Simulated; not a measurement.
# Tl2S4In2, a composed functional: a self-consistent calculation at fixed positions

Program: an electronic-structure code (development build), plane waves with its own PAW datasets. The cell is a known structure type with other elements put in, at an estimated volume, with no exact symmetry. It was generated, and needn't be a real material.

## Input

Lengths are in Å, energies in eV and positions fractional. Keys for the starting density, mixing and convergence are left out.

```yaml
crystal:
  lattice:
    - [3.85070279, -0.00201798, 0.00078964]
    - [-1.92709918, 3.33636912, 0.00173981]
    - [0.00309078, 0.00964423, 15.05777046]
  atoms:
    - { symbol: Tl, position: [0.325197, 0.675479, 0.506007] }
    - { symbol: S, position: [0.942412, 0.963404, 0.334162] }
    - { symbol: S, position: [0.96327, 0.96226, 0.668288] }
    - { symbol: S, position: [0.300534, 0.653834, 0.167133] }
    - { symbol: S, position: [0.321188, 0.673369, 0.831563] }
    - { symbol: Tl, position: [0.031145, 0.996284, 0.004132] }
    - { symbol: In, position: [0.70748, 0.352206, 0.255525] }
    - { symbol: In, position: [0.681056, 0.374459, 0.739209] }
kpoints:
  mp_grid: { grid: [5, 5, 2], shift: [0.0, 0.0, 0.0] }
magnetization:
  spin_polarized: false
scf:
  occupations: { method: methfessel_paxton, width: 0.047 }
  lower_state_search: "off"
hamiltonian:
  pseudopotentials: { kind: paw }
  xc: { exchange: r2scan, correlation: pbesol }
basis:
  ecutwfc: 500
```

## Result

- Free energy: -37826.2632 eV per cell, -4728.2829 eV per atom (its zero depends on the PAW datasets)
- Energy extrapolated to zero smearing: -37826.2632 eV per cell
- Valence electrons: 76
- k-points at the start of the run: 26
- Spin: not polarised

Electrons near each atom are the smooth valence density's integral over a sphere (radii in Å: Tl 1.40, S 1.32, In 1.40). The spheres may overlap, only waves up to 11 Å⁻¹ are summed, and the values aren't ionic charges.

| Atom | Electrons |
|---|---|
| Tl 1 | 11.14 |
| S 2 | 5.50 |
| S 3 | 5.58 |
| S 4 | 5.44 |
| S 5 | 5.39 |
| Tl 6 | 11.12 |
| In 7 | 11.58 |
| In 8 | 11.60 |

Long-wave Fourier components of the smooth valence density, as the integral over the cell of the density times exp(-iG·r), in electrons:

| h k l | d, Å | Re | Im |
|---|---|---|---|
| 0 0 1 | 15.058 | -1.30 | 0.19 |
| 0 0 2 | 7.529 | -11.1 | -2.13 |
| 0 0 3 | 5.019 | 3.08 | 0.18 |
| 0 0 4 | 3.764 | 26.8 | -0.96 |
| 1 -1 0 | 3.337 | -2.35 | -4.06 |
| 0 1 0 | 3.335 | -3.49 | 1.66 |
| 1 0 0 | 3.333 | 2.20 | 2.91 |
| 1 -1 -1 | 3.258 | 5.95 | -6.56 |
| 0 1 1 | 3.257 | 5.66 | -4.93 |
| 1 -1 1 | 3.257 | 8.46 | -2.90 |
| 0 1 -1 | 3.256 | 8.07 | -3.20 |
| 1 0 1 | 3.255 | 7.92 | -1.02 |
| 1 0 -1 | 3.254 | 6.16 | 2.50 |
| 0 1 2 | 3.051 | 12.6 | 15.4 |

This state isn't known to be the ground state.
